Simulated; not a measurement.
# HfSn2Ag2, r2SCAN with spin-orbit coupling: a self-consistent calculation at fixed positions

Program: an electronic-structure code (development build), plane waves with its own PAW datasets. The cell is a known structure type with other elements put in, at an estimated volume. It was generated, and needn't be a real material.

## Input

Lengths are in Å, energies in eV and positions fractional. Keys for the starting density, mixing and convergence are left out.

```yaml
crystal:
  lattice:
    - [0.0, 4.552214, 0.0]
    - [4.552214, 0.0, 0.0]
    - [2.276107, 2.276107, -5.717074]
  atoms:
    - { symbol: Hf, position: [0.0, 0.0, 0.0] }
    - { symbol: Sn, position: [0.381, 0.381, 0.238] }
    - { symbol: Sn, position: [0.619, 0.619, 0.762] }
    - { symbol: Ag, position: [0.75, 0.25, 0.5] }
    - { symbol: Ag, position: [0.25, 0.75, 0.5] }
kpoints:
  mp_grid: { grid: [4, 4, 3], shift: [0.0, 0.0, 0.0] }
magnetization:
  noncollinear: true
  spin_orbit: true
scf:
  occupations: { method: fermi_dirac }
hamiltonian:
  pseudopotentials: { kind: paw_fr }
  xc: r2scan
basis:
  ecutwfc: 500
```

## Result

- Free energy: -42955.0474 eV per cell, -8591.0095 eV per atom (its zero depends on the PAW datasets)
- Energy extrapolated to zero smearing: -42955.0065 eV per cell
- Valence electrons: 92
- k-points at the start of the run: 17
- Spin: spinor wavefunctions, with every site's spin moment under 0.01 μB

Electrons near each atom are the smooth valence density's integral over a sphere (radii in Å: Hf 1.40, Sn 1.40, Ag 1.40). The spheres may overlap, only waves up to 11 Å⁻¹ are summed, and the values aren't ionic charges.

| Atom | Electrons |
|---|---|
| Hf 1 | 23.50 |
| Sn 2 | 12.38 |
| Sn 3 | 12.38 |
| Ag 4 | 18.16 |
| Ag 5 | 18.16 |

Long-wave Fourier components of the smooth valence density, as its integral over the cell times exp(-iG·r), in electrons:

| h k l | d, Å | Re | Im |
|---|---|---|---|
| 0 0 1 | 5.717 | -9.12 | 0.00 |
| 0 1 0 | 4.229 | 5.39 | 0.00 |
| 0 1 1 | 4.229 | 5.39 | 0.00 |
| 1 0 0 | 4.229 | 5.39 | 0.00 |
| 1 0 1 | 4.229 | 5.39 | 0.00 |
| 1 1 1 | 3.219 | 8.69 | 0.00 |
| 1 -1 0 | 3.219 | 8.69 | 0.00 |
| 0 1 2 | 2.922 | 26.8 | 0.00 |
| 0 1 -1 | 2.922 | 26.8 | 0.00 |
| 1 0 2 | 2.922 | 26.8 | 0.00 |
| 1 0 -1 | 2.922 | 26.8 | 0.00 |
| 0 0 2 | 2.858 | 25.6 | 0.00 |
| 1 1 0 | 2.805 | 41.6 | 0.00 |
| 1 1 2 | 2.805 | 41.6 | 0.00 |

This state isn't known to be the ground state.
